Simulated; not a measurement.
# Ge, a composed functional: a self-consistent calculation at fixed positions

Program: an electronic-structure code (development build), plane waves with its own PAW datasets. The system is an isolated atom, molecule or cluster in a periodic box.

## Input

Lengths are in Å, energies in eV and positions fractional. Keys for the starting density, mixing and convergence are left out.

```yaml
crystal:
  lattice:
    - [10.820526, 0.0, 0.0]
    - [0.0, 11.469928, 0.0]
    - [0.0, 0.0, 11.664849]
  atoms:
    - { symbol: Ge, position: [0.2169, 0.42636, 0.861298] }
kpoints:
  mp_grid: { grid: [1, 1, 1], shift: [0.0, 0.0, 0.0] }
magnetization:
  spin_polarized: false
scf:
  occupations: { method: fermi_dirac, width: 0.02 }
  lower_state_search: "off"
hamiltonian:
  pseudopotentials: { kind: paw }
  xc:
    exchange: { pbe: { weight: 1.0, kappa: 0.969, mu: 0.1221 } }
    correlation: pbesol
basis:
  ecutwfc: 420
```

## Result

- Free energy: -4248.6581 eV per cell, -4248.6581 eV per atom (its zero depends on the PAW datasets)
- Energy extrapolated to zero smearing: -4248.6199 eV per cell
- Valence electrons: 14
- k-points at the start of the run: 1
- Spin: not polarised

Electrons near each atom are the smooth valence density's integral over a sphere (radii in Å: Ge 1.40). The spheres may overlap, only waves up to 11 Å⁻¹ are summed, and the values aren't ionic charges.

| Atom | Electrons |
|---|---|
| Ge 1 | 12.31 |

Long-wave Fourier components of the smooth valence density, as its integral over the cell times exp(-iG·r), in electrons:

| h k l | d, Å | Re | Im |
|---|---|---|---|
| 0 0 1 | 11.665 | 8.70 | 10.3 |
| 0 1 0 | 11.470 | -12.1 | -6.03 |
| 1 0 0 | 10.820 | 2.77 | -13.1 |
| 0 1 1 | 8.178 | -3.06 | -12.7 |
| 0 1 -1 | 8.178 | -12.0 | 5.19 |
| 1 0 1 | 7.933 | 11.5 | -6.14 |
| 1 0 -1 | 7.933 | -8.01 | -10.3 |
| 1 1 0 | 7.871 | -8.07 | 10.2 |
| 1 -1 0 | 7.871 | 3.27 | 12.6 |
| 1 1 1 | 6.524 | -12.6 | 0.36 |
| 1 1 -1 | 6.524 | 2.51 | 12.3 |
| 1 -1 1 | 6.524 | -7.29 | 10.3 |
| 1 -1 -1 | 6.524 | 11.4 | 5.42 |
| 0 0 2 | 5.832 | -2.11 | 12.1 |

This state isn't known to be the ground state.
